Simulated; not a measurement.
# Ni3PbSiB, a composed functional: a self-consistent calculation at fixed positions

Program: an electronic-structure code (development build), plane waves with its own PAW datasets. The cell is a crystal's, with a point defect. It was generated, and needn't be a real material.

## Input

Lengths are in Å, energies in eV and positions fractional. Keys for the starting density, mixing and convergence are left out.

```yaml
crystal:
  lattice:
    - [2.741112, 4.528856, -0.017046]
    - [-2.659469, 4.48172, -0.002386]
    - [-0.00869, -0.00665, 3.266071]
  atoms:
    - { symbol: Ni, position: [0.462317, 0.527793, 0.47472], spin: 2.0 }
    - { symbol: Ni, position: [0.501952, 0.005584, 0.465441], spin: 2.0 }
    - { symbol: Ni, position: [0.000176, 0.492152, 0.490335], spin: 2.0 }
    - { symbol: Pb, position: [0.954405, 0.012683, 0.048095] }
    - { symbol: Si, position: [0.303552, 0.353799, 0.989467] }
    - { symbol: B, position: [0.672957, 0.674101, 0.040406] }
kpoints:
  mp_grid: { grid: [2, 2, 3], shift: [0, 0, 0] }
magnetization:
  spin_polarized: true
scf:
  occupations: { method: fermi_dirac }
hamiltonian:
  pseudopotentials: { kind: paw }
  xc:
    exchange: pbe
    correlation: pbe
    exx: [{ coeff: 0.19, omega: 0.411 }, { coeff: 0.08 }]
basis:
  ecutwfc: 420
```

## Result

The hybrid ran on the mesh above. Its free energy and density were then corrected to a 4×4×6 mesh, by adding the change that a PBE run showed between the two meshes.

- Free energy: -30214.4803 eV per cell, -5035.7467 eV per atom (its zero depends on the PAW datasets)
- Valence electrons: 75
- k-points at the start of the run: 8
- Spin: collinear, with every site's spin moment under 0.01 μB

Electrons near each atom are the smooth valence density's integral over a sphere (radii in Å: Ni 1.38, Pb 1.40, Si 1.40, B 1.15). The spheres may overlap, only waves up to 11 Å⁻¹ are summed, and the values aren't ionic charges.

| Atom | Electrons |
|---|---|
| Ni 1 | 18.05 |
| Ni 2 | 18.05 |
| Ni 3 | 18.17 |
| Pb 4 | 12.03 |
| Si 5 | 4.15 |
| B 6 | 2.56 |

Long-wave Fourier components of the smooth valence density, as its integral over the cell times exp(-iG·r), in electrons:

| h k l | d, Å | Re | Im |
|---|---|---|---|
| 1 0 0 | 4.668 | -7.21 | -0.98 |
| 0 1 0 | 4.596 | -7.65 | 0.60 |
| 1 1 0 | 4.505 | -8.17 | 3.29 |
| 0 0 1 | 3.266 | -31.5 | -8.93 |
| 1 -1 0 | 2.700 | -6.05 | 8.18 |
| 1 0 -1 | 2.685 | 17.0 | 2.59 |
| 1 0 1 | 2.668 | 17.7 | 7.13 |
| 0 1 1 | 2.665 | 18.4 | -3.07 |
| 0 1 -1 | 2.659 | 17.7 | 0.55 |
| 1 1 -1 | 2.649 | 17.4 | 0.42 |
| 2 1 0 | 2.645 | -4.87 | -2.04 |
| 1 1 1 | 2.639 | 18.1 | 0.00 |
| 1 2 0 | 2.605 | -4.69 | 4.27 |
| 2 0 0 | 2.334 | 38.1 | 7.62 |

This state isn't known to be the ground state.
